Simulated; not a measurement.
# YRbSe2, a composed functional: a self-consistent calculation at fixed positions

Program: an electronic-structure code (development build), plane waves with its own PAW datasets. The cell is a known structure type with other elements put in, at an estimated volume, with no exact symmetry. It was generated, and needn't be a real material.

## Input

Lengths are in Å, energies in eV and positions fractional. Keys for the starting density, mixing and convergence are left out.

```yaml
crystal:
  lattice:
    - [4.11639845, 0.04954347, -0.01170698]
    - [-2.01529335, 3.66335261, -0.03746373]
    - [-2.06592204, 1.11050132, 7.87936507]
  atoms:
    - { symbol: "Y", position: [0.506118, 0.501204, 0.49662] }
    - { symbol: Rb, position: [0.984412, 0.979114, 0.987553] }
    - { symbol: Se, position: [0.2251, 0.732227, 0.692181] }
    - { symbol: Se, position: [0.77854, 0.246467, 0.306368] }
kpoints:
  mp_grid: { grid: [5, 5, 3], shift: [0.0, 0.0, 0.0] }
magnetization:
  spin_polarized: false
scf:
  occupations: { method: fermi_dirac }
  lower_state_search: "off"
hamiltonian:
  pseudopotentials: { kind: paw }
  xc: { exchange: r2scan, correlation: pbesol }
basis:
  ecutwfc: 500
```

## Result

- Free energy: -18127.7783 eV per cell, -4531.9446 eV per atom (its zero depends on the PAW datasets)
- Energy extrapolated to zero smearing: -18127.7783 eV per cell
- Valence electrons: 52
- k-points at the start of the run: 38
- Spin: not polarised

Electrons near each atom are the smooth valence density's integral over a sphere (radii in Å: Y 1.40, Rb 1.40, Se 1.40). The spheres may overlap, only waves up to 11 Å⁻¹ are summed, and the values aren't ionic charges.

| Atom | Electrons |
|---|---|
| Y 1 | 8.77 |
| Rb 2 | 7.48 |
| Se 3 | 15.23 |
| Se 4 | 15.22 |

Long-wave Fourier components of the smooth valence density, as its integral over the cell times exp(-iG·r), in electrons:

| h k l | d, Å | Re | Im |
|---|---|---|---|
| 0 0 1 | 7.886 | -12.4 | 0.36 |
| 0 0 2 | 3.943 | -7.16 | 0.97 |
| 0 1 0 | 3.656 | -2.26 | 0.66 |
| 1 0 0 | 3.579 | 2.99 | 0.69 |
| 1 -1 -1 | 3.515 | 4.57 | -0.71 |
| 0 1 1 | 3.496 | -11.2 | -0.47 |
| 1 0 -1 | 3.486 | -12.6 | 0.11 |
| 1 -1 0 | 3.414 | -12.7 | 1.51 |
| 0 1 -1 | 3.162 | 31.6 | 1.44 |
| 1 0 1 | 3.072 | 28.9 | 0.52 |
| 1 -1 -2 | 3.040 | 27.7 | -2.78 |
| 1 0 -2 | 2.903 | 10.2 | -0.05 |
| 0 1 2 | 2.875 | 13.5 | 2.06 |
| 1 -1 1 | 2.853 | 8.77 | -0.51 |

This state isn't known to be the ground state.
